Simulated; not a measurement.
# BrTb2O2, r2SCAN: a self-consistent calculation at fixed positions

Program: an electronic-structure code (development build), plane waves with its own PAW datasets. The cell is a known structure type with other elements put in, at an estimated volume. It was generated, and needn't be a real material.

## Input

Lengths are in Å, energies in eV and positions fractional. Keys for the starting density, mixing and convergence are left out.

```yaml
crystal:
  lattice:
    - [0.0, 3.970515, 0.0]
    - [3.970515, 0.0, 0.0]
    - [1.985258, 1.985258, -6.293518]
  atoms:
    - { symbol: Br, position: [0.0, 0.0, 0.0] }
    - { symbol: Tb, position: [0.344, 0.344, 0.312] }
    - { symbol: Tb, position: [0.656, 0.656, 0.688] }
    - { symbol: O, position: [0.25, 0.75, 0.5] }
    - { symbol: O, position: [0.75, 0.25, 0.5] }
kpoints:
  mp_grid: { grid: [5, 5, 3], shift: [0.0, 0.0, 0.5] }
magnetization:
  spin_polarized: false
scf:
  occupations: { method: gaussian, width: 0.0139 }
hamiltonian:
  pseudopotentials: { kind: paw }
  xc: r2scan
basis:
  ecutwfc: 500
```

## Result

- Free energy: -23842.8496 eV per cell, -4768.5699 eV per atom (its zero depends on the PAW datasets)
- Energy extrapolated to zero smearing: -23842.8482 eV per cell
- Valence electrons: 57
- k-points at the start of the run: 38 (the crystal's symmetry wasn't imposed)
- Spin: not polarised

Electrons near each atom are the smooth valence density's integral over a sphere (radii in Å: Br 1.40, Tb 1.40, O 0.95). The spheres may overlap, only waves up to 11 Å⁻¹ are summed, and the values aren't ionic charges.

| Atom | Electrons |
|---|---|
| Br 1 | 6.11 |
| Tb 2 | 16.87 |
| Tb 3 | 16.87 |
| O 4 | 5.73 |
| O 5 | 5.73 |

Long-wave Fourier components of the smooth valence density, as its integral over the cell times exp(-iG·r), in electrons:

| h k l | d, Å | Re | Im |
|---|---|---|---|
| 0 0 1 | 6.293 | -18.4 | 0.00 |
| 0 1 1 | 3.787 | -11.0 | 0.00 |
| 1 0 1 | 3.787 | -11.0 | 0.00 |
| 0 1 0 | 3.787 | -11.0 | 0.00 |
| 1 0 0 | 3.787 | -11.0 | 0.00 |
| 0 0 2 | 3.147 | -4.60 | 0.00 |
| 0 1 2 | 2.884 | 24.9 | 0.00 |
| 1 0 2 | 2.884 | 24.9 | 0.00 |
| 0 1 -1 | 2.884 | 24.9 | 0.00 |
| 1 0 -1 | 2.884 | 24.9 | 0.00 |
| 1 -1 0 | 2.808 | 15.8 | 0.00 |
| 1 1 1 | 2.808 | 15.8 | 0.00 |
| 1 1 2 | 2.564 | 2.43 | 0.00 |
| 1 -1 1 | 2.564 | 2.43 | 0.00 |

This state isn't known to be the ground state.
